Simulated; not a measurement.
# NiLa, a composed functional: a self-consistent calculation at fixed positions

Program: an electronic-structure code (development build), plane waves with its own PAW datasets. The cell is a known structure type with other elements put in, at an estimated volume. It was generated, and needn't be a real material.

## Input

Lengths are in Å, energies in eV and positions fractional. Keys for the starting density, mixing and convergence are left out.

```yaml
crystal:
  lattice:
    - [3.475624, 0.0, 0.0]
    - [0.0, 3.475624, 0.0]
    - [0.0, 0.0, 3.475624]
  atoms:
    - { symbol: Ni, position: [0.0, 0.0, 0.0] }
    - { symbol: La, position: [0.5, 0.5, 0.5] }
kpoints:
  mp_grid: { grid: [5, 5, 5], shift: [0.5, 0.5, 0.5] }
magnetization:
  spin_polarized: false
scf:
  occupations: { method: fermi_dirac }
  lower_state_search: "off"
hamiltonian:
  pseudopotentials: { kind: paw }
  xc: { exchange: r2scan, correlation: pbe }
basis:
  ecutwfc: 500
```

## Result

- Free energy: -12108.9114 eV per cell, -6054.4557 eV per atom (its zero depends on the PAW datasets)
- Energy extrapolated to zero smearing: -12108.8883 eV per cell
- Valence electrons: 29
- k-points at the start of the run: 10
- Spin: not polarised

Electrons near each atom are the smooth valence density's integral over a sphere (radii in Å: Ni 1.38, La 1.40). The spheres may overlap, only waves up to 11 Å⁻¹ are summed, and the values aren't ionic charges.

| Atom | Electrons |
|---|---|
| Ni 1 | 17.57 |
| La 2 | 8.29 |

Long-wave Fourier components of the smooth valence density, as the integral over the cell of the density times exp(-iG·r), in electrons:

| h k l | d, Å | Re | Im |
|---|---|---|---|
| 0 0 1 | 3.476 | 9.62 | 0.00 |
| 0 1 0 | 3.476 | 9.62 | 0.00 |
| 1 0 0 | 3.476 | 9.62 | 0.00 |
| 0 1 1 | 2.458 | 14.8 | 0.00 |
| 0 1 -1 | 2.458 | 14.8 | 0.00 |
| 1 0 1 | 2.458 | 14.8 | 0.00 |
| 1 0 -1 | 2.458 | 14.8 | 0.00 |
| 1 1 0 | 2.458 | 14.8 | 0.00 |
| 1 -1 0 | 2.458 | 14.8 | 0.00 |
| 1 1 1 | 2.007 | 8.98 | 0.00 |
| 1 1 -1 | 2.007 | 8.98 | 0.00 |
| 1 -1 1 | 2.007 | 8.98 | 0.00 |
| 1 -1 -1 | 2.007 | 8.98 | 0.00 |
| 0 0 2 | 1.738 | 9.86 | 0.00 |

This state isn't known to be the ground state. Spin polarisation was switched off, and a magnetic state may lie much lower.
